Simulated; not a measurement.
# Cu4Au6Hf2, a composed functional: a self-consistent calculation at fixed positions

Program: an electronic-structure code (development build), plane waves with its own PAW datasets. The cell is a known structure type with other elements put in, at an estimated volume. It was generated, and needn't be a real material.

## Input

Lengths are in Å, energies in eV and positions fractional. Keys for the starting density, mixing and convergence are left out.

```yaml
crystal:
  lattice:
    - [0.0, 3.623549, 0.0]
    - [9.022225, -1.811774, 0.0]
    - [0.803911, 0.0, -6.399514]
  atoms:
    - { symbol: Cu, position: [0.95292, 0.90584, 0.15249] }
    - { symbol: Cu, position: [0.04708, 0.09416, 0.84751] }
    - { symbol: Au, position: [0.41779, 0.83558, 0.36739] }
    - { symbol: Au, position: [0.58221, 0.16442, 0.63261] }
    - { symbol: Au, position: [0.24833, 0.49666, 0.78522] }
    - { symbol: Au, position: [0.75167, 0.50334, 0.21478] }
    - { symbol: Cu, position: [0.28786, 0.57572, 0.42929] }
    - { symbol: Cu, position: [0.71214, 0.42428, 0.57071] }
    - { symbol: Au, position: [0.91672, 0.83344, 0.82037] }
    - { symbol: Au, position: [0.08328, 0.16656, 0.17963] }
    - { symbol: Hf, position: [0.35375, 0.7075, 0.05456] }
    - { symbol: Hf, position: [0.64625, 0.2925, 0.94544] }
kpoints:
  mp_grid: { grid: [5, 2, 3], shift: [0.5, 0.5, 0.5] }
magnetization:
  spin_polarized: false
scf:
  occupations: { method: fermi_dirac }
  lower_state_search: "off"
hamiltonian:
  pseudopotentials: { kind: paw }
  xc: { exchange: r2scan, correlation: pbesol }
basis:
  ecutwfc: 500
```

## Result

- Free energy: -137092.8566 eV per cell, -11424.4047 eV per atom (its zero depends on the PAW datasets)
- Energy extrapolated to zero smearing: -137092.7890 eV per cell
- Valence electrons: 242
- k-points at the start of the run: 15
- Spin: not polarised

Electrons near each atom are the smooth valence density's integral over a sphere (radii in Å: Cu 1.40, Au 1.40, Hf 1.40). The spheres may overlap, only waves up to 11 Å⁻¹ are summed, and the values aren't ionic charges.

| Atom | Electrons |
|---|---|
| Cu 1 | 19.45 |
| Cu 2 | 19.45 |
| Au 3 | 18.17 |
| Au 4 | 18.17 |
| Au 5 | 18.24 |
| Au 6 | 18.24 |
| Cu 7 | 19.36 |
| Cu 8 | 19.36 |
| Au 9 | 18.16 |
| Au 10 | 18.16 |
| Hf 11 | 24.43 |
| Hf 12 | 24.43 |

Long-wave Fourier components of the smooth valence density, as its integral over the cell times exp(-iG·r), in electrons:

| h k l | d, Å | Re | Im |
|---|---|---|---|
| 0 1 0 | 8.952 | -14.7 | 0.00 |
| 0 0 1 | 6.399 | 31.6 | 0.00 |
| 0 1 1 | 5.543 | 55.3 | 0.00 |
| 0 1 -1 | 4.924 | -10.8 | 0.00 |
| 0 2 0 | 4.476 | -3.85 | 0.00 |
| 0 2 1 | 3.903 | -31.7 | 0.00 |
| 1 0 0 | 3.551 | -0.48 | 0.00 |
| 1 -1 0 | 3.551 | -0.48 | 0.00 |
| 0 2 -1 | 3.470 | -33.3 | 0.00 |
| 0 0 2 | 3.200 | -3.63 | 0.00 |
| 0 1 2 | 3.140 | -29.4 | 0.00 |
| 1 0 1 | 3.139 | 14.5 | 0.00 |
| 1 -1 -1 | 3.139 | 14.5 | 0.00 |
| 1 1 0 | 3.097 | 69.6 | 0.00 |

This state isn't known to be the ground state.
